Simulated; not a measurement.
# Rh4Bi6LuO4Br, PBEsol: a self-consistent calculation at fixed positions

Program: an electronic-structure code (development build), plane waves with its own PAW datasets. The cell is a stack of two films. It was generated, and needn't be a real material.

## Input

Lengths are in Å, energies in eV and positions fractional. Keys for the starting density, mixing and convergence are left out.

```yaml
crystal:
  lattice:
    - [3.967863, -0.000135, 0.001747]
    - [1.023744, -3.691066, 0.003241]
    - [0.009283, -0.015927, 21.067792]
  atoms:
    - { symbol: Rh, position: [0.391605, 0.801861, 0.168964] }
    - { symbol: Rh, position: [0.36966, 0.815066, 0.429093] }
    - { symbol: Rh, position: [0.401146, 0.812663, 0.033256] }
    - { symbol: Rh, position: [0.384758, 0.805693, 0.301097] }
    - { symbol: Bi, position: [0.046028, 0.49237, 0.234007] }
    - { symbol: Bi, position: [0.082631, 0.478015, 0.498247] }
    - { symbol: Bi, position: [0.716027, 0.140257, 0.100274] }
    - { symbol: Bi, position: [0.70618, 0.170405, 0.362139] }
    - { symbol: Lu, position: [0.274335, 0.421632, 0.719967] }
    - { symbol: Bi, position: [0.757862, 0.916195, 0.604979] }
    - { symbol: Bi, position: [0.764049, 0.925925, 0.840796] }
    - { symbol: O, position: [0.273666, 0.9133, 0.658979] }
    - { symbol: O, position: [0.750178, 0.415594, 0.657735] }
    - { symbol: O, position: [0.265063, 0.916079, 0.787288] }
    - { symbol: O, position: [0.779564, 0.419555, 0.783728] }
    - { symbol: Br, position: [0.262787, 0.415044, 0.940554] }
kpoints:
  mp_grid: { grid: [5, 5, 1], shift: [0.0, 0.5, 0.5] }
magnetization:
  spin_polarized: false
scf:
  occupations: { method: fermi_dirac }
  lower_state_search: "off"
hamiltonian:
  pseudopotentials: { kind: paw }
  xc: pbesol
total_charge: -2
basis:
  ecutwfc: 420
```

## Result

- Free energy: -118370.5054 eV per cell, -7398.1566 eV per atom (its zero depends on the PAW datasets)
- Energy extrapolated to zero smearing: -118370.4086 eV per cell
- Valence electrons: 216
- k-points at the start of the run: 13
- Spin: not polarised

Electrons near each atom are the smooth valence density's integral over a sphere (radii in Å: Rh 1.40, Bi 1.40, Lu 1.40, O 0.95, Br 1.40). The spheres may overlap, only waves up to 11 Å⁻¹ are summed, and the values aren't ionic charges.

| Atom | Electrons |
|---|---|
| Rh 1 | 16.57 |
| Rh 2 | 16.55 |
| Rh 3 | 16.30 |
| Rh 4 | 16.65 |
| Bi 5 | 13.15 |
| Bi 6 | 13.09 |
| Bi 7 | 13.11 |
| Bi 8 | 13.12 |
| Lu 9 | 23.01 |
| Bi 10 | 12.94 |
| Bi 11 | 12.81 |
| O 12 | 5.70 |
| O 13 | 5.71 |
| O 14 | 5.67 |
| O 15 | 5.67 |
| Br 16 | 6.13 |

Long-wave Fourier components of the smooth valence density, as its integral over the cell times exp(-iG·r), in electrons:

| h k l | d, Å | Re | Im |
|---|---|---|---|
| 0 0 1 | 21.068 | -12.5 | -6.31 |
| 0 0 2 | 10.534 | -29.4 | -11.0 |
| 0 0 3 | 7.023 | 7.73 | -29.3 |
| 0 0 4 | 5.267 | 3.93 | 2.05 |
| 0 0 5 | 4.214 | -0.83 | -11.6 |
| 1 0 0 | 3.824 | -27.4 | -25.6 |
| 1 0 1 | 3.762 | -14.8 | 18.4 |
| 1 0 -1 | 3.762 | -6.52 | -11.7 |
| 0 1 0 | 3.691 | 5.97 | 27.0 |
| 0 1 1 | 3.637 | 29.9 | -11.7 |
| 0 1 -1 | 3.635 | -11.0 | 16.0 |
| 1 0 2 | 3.595 | -2.40 | 10.8 |
| 1 0 -2 | 3.594 | 1.02 | 11.0 |
| 0 0 6 | 3.511 | 6.99 | -0.52 |

This state isn't known to be the ground state.
